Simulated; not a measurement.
# N6KTl2Mo, LDA: a self-consistent calculation at fixed positions

Program: an electronic-structure code (development build), plane waves with its own PAW datasets. The cell is a known structure type with other elements put in, then strained and with its atoms displaced. It was generated, and needn't be a real material.

## Input

Lengths are in Å, energies in eV and positions fractional. Keys for the starting density, mixing and convergence are left out.

```yaml
crystal:
  lattice:
    - [0.039098, 4.286704, 4.320533]
    - [4.532697, 0.034011, 4.325621]
    - [4.478566, 4.237661, 0.088142]
  atoms:
    - { symbol: "N", position: [0.760581, 0.256851, 0.204505] }
    - { symbol: "N", position: [0.232317, 0.800452, 0.228111] }
    - { symbol: "N", position: [0.22425, 0.730647, 0.804314] }
    - { symbol: "N", position: [0.762354, 0.244072, 0.757673] }
    - { symbol: "N", position: [0.214801, 0.221917, 0.786685] }
    - { symbol: "N", position: [0.796844, 0.781579, 0.208243] }
    - { symbol: K, position: [0.478177, 0.483969, 0.520328] }
    - { symbol: Tl, position: [0.249321, 0.233752, 0.239338] }
    - { symbol: Tl, position: [0.724778, 0.751081, 0.768746] }
    - { symbol: Mo, position: [0.0026, 0.019551, 0.006936] }
kpoints:
  mp_grid: { grid: [4, 4, 4], shift: [0.0, 0.5, 0.5] }
magnetization:
  spin_polarized: false
scf:
  occupations: { method: cold, width: 0.1358 }
  lower_state_search: "off"
hamiltonian:
  pseudopotentials: { kind: paw }
  xc: lda
basis:
  ecutwfc: 420
```

## Result

- Free energy: -30858.0370 eV per cell, -3085.8037 eV per atom (its zero depends on the PAW datasets)
- Energy extrapolated to zero smearing: -30858.0291 eV per cell
- Valence electrons: 79
- k-points at the start of the run: 32
- Spin: not polarised

Electrons near each atom are the smooth valence density's integral over a sphere (radii in Å: N 1.02, K 1.40, Tl 1.40, Mo 1.40). The spheres may overlap, only waves up to 11 Å⁻¹ are summed, and the values aren't ionic charges.

| Atom | Electrons |
|---|---|
| N 1 | 4.51 |
| N 2 | 4.55 |
| N 3 | 4.33 |
| N 4 | 4.41 |
| N 5 | 4.75 |
| N 6 | 4.48 |
| K 7 | 8.29 |
| Tl 8 | 11.06 |
| Tl 9 | 11.06 |
| Mo 10 | 13.90 |

Long-wave Fourier components of the smooth valence density, as its integral over the cell times exp(-iG·r), in electrons:

| h k l | d, Å | Re | Im |
|---|---|---|---|
| 1 1 1 | 5.066 | 5.06 | -2.98 |
| 0 1 0 | 5.010 | 7.21 | -2.29 |
| 1 0 0 | 5.007 | 6.30 | -1.31 |
| 0 0 1 | 4.929 | 11.2 | 0.37 |
| 0 1 1 | 4.485 | 6.71 | -3.14 |
| 1 1 0 | 4.278 | 6.85 | -2.18 |
| 1 0 1 | 4.245 | 6.44 | -2.04 |
| 1 2 1 | 3.129 | 20.3 | -1.08 |
| 1 -1 0 | 3.089 | 20.7 | 0.24 |
| 1 1 2 | 3.077 | 20.6 | -0.87 |
| 1 0 -1 | 3.063 | 21.2 | 2.64 |
| 2 1 1 | 3.043 | 20.3 | 3.79 |
| 0 1 -1 | 2.984 | 19.9 | 3.23 |
| 1 2 2 | 2.697 | 2.79 | -2.49 |

This state isn't known to be the ground state.
